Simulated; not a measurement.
# F6FeHf, PBE: a self-consistent calculation at fixed positions

Program: an electronic-structure code (development build), plane waves with its own PAW datasets. The cell is a known structure type with other elements put in, then strained and with its atoms displaced. It was generated, and needn't be a real material.

## Input

Lengths are in Å, energies in eV and positions fractional. Keys for the starting density, mixing and convergence are left out.

```yaml
crystal:
  lattice:
    - [2.711142, 4.664619, -0.060601]
    - [-2.647051, 4.627615, 0.069514]
    - [-0.135101, -3.092914, 4.718382]
  atoms:
    - { symbol: F, position: [0.355155, 0.181971, 0.274757] }
    - { symbol: F, position: [0.739567, 0.378205, 0.288366] }
    - { symbol: F, position: [0.174365, 0.727256, 0.258047] }
    - { symbol: F, position: [0.651958, 0.81291, 0.733425] }
    - { symbol: F, position: [0.260511, 0.620828, 0.730893] }
    - { symbol: F, position: [0.830567, 0.27062, 0.750633] }
    - { symbol: Fe, position: [0.013834, 0.999561, 0.004352] }
    - { symbol: Hf, position: [0.494883, 0.520481, 0.509352] }
kpoints:
  mp_grid: { grid: [4, 4, 4], shift: [0.5, 0.5, 0.5] }
magnetization:
  spin_polarized: true
  magnetic_field: 4.15
scf:
  occupations: { method: fermi_dirac, width: 0.1262 }
hamiltonian:
  pseudopotentials: { kind: paw }
  xc: pbe
basis:
  ecutwfc: 420
```

## Result

- Free energy: -25058.1832 eV per cell, -3132.2729 eV per atom (its zero depends on the PAW datasets)
- Energy extrapolated to zero smearing: -25058.0941 eV per cell
- Valence electrons: 84
- k-points at the start of the run: 32
- Spin: collinear
- Total spin moment of the cell: about 4.0 μB

Electrons near each atom are the smooth valence density's integral over a sphere (radii in Å: F 0.96, Fe 1.40, Hf 1.40). The spheres may overlap, only waves up to 11 Å⁻¹ are summed, and the values aren't ionic charges. The spin moments are the program's own, from other spheres that don't overlap.

| Atom | Electrons | Spin moment, μB |
|---|---|---|
| F 1 | 6.79 | 0.04 |
| F 2 | 6.78 | 0.02 |
| F 3 | 6.86 | 0.03 |
| F 4 | 6.87 | 0.02 |
| F 5 | 6.78 | 0.03 |
| F 6 | 6.80 | 0.04 |
| Fe 7 | 15.07 | 3.41 |
| Hf 8 | 25.70 | 0.01 |

Long-wave Fourier components of the smooth valence density, as its integral over the cell times exp(-iG·r), in electrons:

| h k l | d, Å | Re | Im |
|---|---|---|---|
| 0 0 1 | 4.717 | -12.2 | 1.06 |
| 0 1 0 | 4.440 | -13.4 | 2.69 |
| 1 1 -1 | 4.411 | -9.80 | 0.25 |
| 1 0 0 | 4.379 | -10.1 | -1.72 |
| 1 0 -1 | 3.971 | 42.0 | 0.46 |
| 1 1 0 | 3.888 | 39.3 | -2.97 |
| 0 1 -1 | 3.789 | 40.3 | -0.33 |
| 0 1 1 | 2.867 | 22.0 | -3.21 |
| 1 1 -2 | 2.811 | 20.1 | -1.10 |
| 1 0 1 | 2.765 | 20.6 | -1.53 |
| 2 1 -1 | 2.697 | 14.3 | -2.17 |
| 1 -1 0 | 2.677 | 15.3 | 1.68 |
| 1 2 -1 | 2.665 | 11.5 | -3.64 |
| 1 0 -2 | 2.465 | -2.26 | -2.19 |

This state isn't known to be the ground state.
